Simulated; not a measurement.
# Ru16Hf16, r2SCAN: a self-consistent calculation at fixed positions

Program: an electronic-structure code (development build), plane waves with its own PAW datasets. The cell is strained, with displaced atoms. It was generated, and needn't be a real material.

## Input

Lengths are in Å, energies in eV and positions fractional. Keys for the starting density, mixing and convergence are left out.

```yaml
crystal:
  lattice:
    - [6.407818, -3.298663, 0.006505]
    - [6.268603, 6.331906, -6.330758]
    - [-0.036942, 3.21177, 6.339633]
  atoms:
    - { symbol: Ru, position: [0.124716, 0.126058, 0.370106] }
    - { symbol: Ru, position: [0.875528, 0.374342, 0.61814] }
    - { symbol: Ru, position: [0.614167, 0.626566, 0.874401] }
    - { symbol: Ru, position: [0.37919, 0.870618, 0.118106] }
    - { symbol: Ru, position: [0.632137, 0.122647, 0.876818] }
    - { symbol: Ru, position: [0.249524, 0.496913, 0.766031] }
    - { symbol: Ru, position: [0.382994, 0.375453, 0.137431] }
    - { symbol: Ru, position: [0.008896, 0.747571, 0.99448] }
    - { symbol: Ru, position: [0.123966, 0.618469, 0.382485] }
    - { symbol: Ru, position: [0.745785, 0.005748, 0.255023] }
    - { symbol: Ru, position: [0.876618, 0.876799, 0.62996] }
    - { symbol: Ru, position: [0.512693, 0.24937, 0.509923] }
    - { symbol: Ru, position: [0.751958, 0.500568, 0.244346] }
    - { symbol: Ru, position: [0.48839, 0.749022, 0.496536] }
    - { symbol: Ru, position: [0.242709, 0.996976, 0.744141] }
    - { symbol: Ru, position: [0.003989, 0.255053, 0.998885] }
    - { symbol: Hf, position: [0.997216, 0.000874, 0.011824] }
    - { symbol: Hf, position: [0.754805, 0.257606, 0.252083] }
    - { symbol: Hf, position: [0.50151, 0.498263, 0.496316] }
    - { symbol: Hf, position: [0.244654, 0.752293, 0.758278] }
    - { symbol: Hf, position: [0.502543, 0.001692, 0.503393] }
    - { symbol: Hf, position: [0.242039, 0.2458, 0.752672] }
    - { symbol: Hf, position: [0.866674, 0.630539, 0.614696] }
    - { symbol: Hf, position: [0.997472, 0.502899, 0.992992] }
    - { symbol: Hf, position: [0.621793, 0.871506, 0.873894] }
    - { symbol: Hf, position: [0.752693, 0.7457, 0.259386] }
    - { symbol: Hf, position: [0.383273, 0.122399, 0.114667] }
    - { symbol: Hf, position: [0.12904, 0.374602, 0.379255] }
    - { symbol: Hf, position: [0.372334, 0.619354, 0.125742] }
    - { symbol: Hf, position: [0.133364, 0.878492, 0.377381] }
    - { symbol: Hf, position: [0.865083, 0.118296, 0.612694] }
    - { symbol: Hf, position: [0.629005, 0.36753, 0.880129] }
kpoints:
  mp_grid: { grid: [3, 2, 3], shift: [0.0, 0.0, 0.0] }
magnetization:
  spin_polarized: false
scf:
  occupations: { method: fermi_dirac }
  lower_state_search: "off"
hamiltonian:
  pseudopotentials: { kind: paw }
  xc: r2scan
basis:
  ecutwfc: 500
```

## Result

- Free energy: -346005.8962 eV per cell, -10812.6843 eV per atom (its zero depends on the PAW datasets)
- Energy extrapolated to zero smearing: -346005.7673 eV per cell
- Valence electrons: 672
- k-points at the start of the run: 10
- Spin: not polarised

Electrons near each atom are the smooth valence density's integral over a sphere (radii in Å: Ru 1.40, Hf 1.40). The spheres may overlap, only waves up to 11 Å⁻¹ are summed, and the values aren't ionic charges.

| Atom | Electrons |
|---|---|
| Ru 1 | 15.42 |
| Ru 2 | 15.40 |
| Ru 3 | 15.37 |
| Ru 4 | 15.41 |
| Ru 5 | 15.45 |
| Ru 6 | 15.39 |
| Ru 7 | 15.45 |
| Ru 8 | 15.41 |
| Ru 9 | 15.41 |
| Ru 10 | 15.43 |
| Ru 11 | 15.44 |
| Ru 12 | 15.41 |
| Ru 13 | 15.47 |
| Ru 14 | 15.43 |
| Ru 15 | 15.43 |
| Ru 16 | 15.40 |
| Hf 17 | 24.24 |
| Hf 18 | 24.30 |
| Hf 19 | 24.26 |
| Hf 20 | 24.30 |
| Hf 21 | 24.23 |
| Hf 22 | 24.22 |
| Hf 23 | 24.25 |
| Hf 24 | 24.25 |
| Hf 25 | 24.22 |
| Hf 26 | 24.20 |
| Hf 27 | 24.21 |
| Hf 28 | 24.24 |
| Hf 29 | 24.29 |
| Hf 30 | 24.23 |
| Hf 31 | 24.31 |
| Hf 32 | 24.26 |

Long-wave Fourier components of the smooth valence density, as its integral over the cell times exp(-iG·r), in electrons:

| h k l | d, Å | Re | Im |
|---|---|---|---|
| 0 1 0 | 10.345 | -0.12 | -0.64 |
| 1 0 0 | 6.901 | -0.88 | 2.12 |
| 0 0 1 | 6.781 | -1.33 | -1.11 |
| 1 1 0 | 6.362 | 3.93 | 0.02 |
| 0 1 -1 | 6.339 | 0.61 | -4.65 |
| 1 1 -1 | 5.463 | 3.48 | 4.19 |
| 1 -1 0 | 5.272 | -4.75 | 0.37 |
| 1 0 -1 | 5.270 | -3.99 | -5.91 |
| 0 1 1 | 5.178 | -4.49 | 4.38 |
| 0 2 0 | 5.172 | 1.14 | -0.44 |
| 0 2 -1 | 4.627 | -0.13 | 6.01 |
| 1 2 0 | 4.607 | 3.27 | -1.16 |
| 1 0 1 | 4.495 | 0.19 | -5.20 |
| 1 2 -1 | 4.485 | 0.08 | 2.58 |

This state isn't known to be the ground state.
